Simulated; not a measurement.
# Ba4Sb3Zn2, PBE: a self-consistent calculation at fixed positions

Program: an electronic-structure code (development build), plane waves with its own PAW datasets. The cell is a crystal's, with a point defect. It was generated, and needn't be a real material.

## Input

Lengths are in Å, energies in eV and positions fractional. Keys for the starting density, mixing and convergence are left out.

```yaml
crystal:
  lattice:
    - [-0.062422, 0.053574, 6.924756]
    - [7.131257, -3.602779, 3.371317]
    - [7.088063, 3.39523, -3.498077]
  atoms:
    - { symbol: Ba, position: [0.302039, 0.031988, 0.682681] }
    - { symbol: Ba, position: [0.70966, 0.941239, 0.332759] }
    - { symbol: Ba, position: [0.208465, 0.668502, 0.063129] }
    - { symbol: Ba, position: [0.743092, 0.354645, 0.913698] }
    - { symbol: Sb, position: [0.290247, 0.830401, 0.413561] }
    - { symbol: Sb, position: [0.685494, 0.196702, 0.614022] }
    - { symbol: Sb, position: [0.238958, 0.389842, 0.815984] }
    - { symbol: Zn, position: [0.215106, 0.494862, 0.503901] }
    - { symbol: Zn, position: [0.770475, 0.4925, 0.524356] }
kpoints:
  mp_grid: { grid: [4, 3, 3], shift: [0.5, 0.0, 0.5] }
magnetization:
  spin_polarized: false
scf:
  occupations: { method: fermi_dirac }
  lower_state_search: "off"
hamiltonian:
  pseudopotentials: { kind: paw }
  xc: pbe
basis:
  ecutwfc: 420
```

## Result

- Free energy: -49895.0308 eV per cell, -5543.8923 eV per atom (its zero depends on the PAW datasets)
- Energy extrapolated to zero smearing: -49894.9576 eV per cell
- Valence electrons: 109
- k-points at the start of the run: 18
- Spin: not polarised

Electrons near each atom are the smooth valence density's integral over a sphere (radii in Å: Ba 1.40, Sb 1.40, Zn 1.40). The spheres may overlap, only waves up to 11 Å⁻¹ are summed, and the values aren't ionic charges.

| Atom | Electrons |
|---|---|
| Ba 1 | 7.35 |
| Ba 2 | 7.36 |
| Ba 3 | 7.35 |
| Ba 4 | 7.43 |
| Sb 5 | 13.16 |
| Sb 6 | 13.19 |
| Sb 7 | 13.33 |
| Zn 8 | 11.31 |
| Zn 9 | 11.17 |

Long-wave Fourier components of the smooth valence density, as its integral over the cell times exp(-iG·r), in electrons:

| h k l | d, Å | Re | Im |
|---|---|---|---|
| 0 1 1 | 7.106 | 26.8 | -15.3 |
| 0 1 0 | 6.390 | -15.2 | -8.41 |
| 1 0 -1 | 6.268 | 4.60 | -2.40 |
| 0 0 1 | 6.242 | -31.2 | 17.0 |
| 1 1 0 | 6.181 | 9.88 | 9.56 |
| 1 0 0 | 4.977 | -5.66 | -12.2 |
| 1 1 -1 | 4.902 | 0.94 | 10.6 |
| 1 -1 -1 | 4.142 | 11.9 | 1.66 |
| 1 2 0 | 4.050 | 16.4 | -3.93 |
| 1 0 -2 | 4.020 | -10.2 | 2.18 |
| 1 1 1 | 4.014 | -7.29 | 0.06 |
| 0 2 1 | 3.987 | -14.4 | 1.54 |
| 1 -1 -2 | 3.942 | -7.67 | -14.5 |
| 0 1 2 | 3.880 | -27.6 | 5.35 |

This state isn't known to be the ground state.
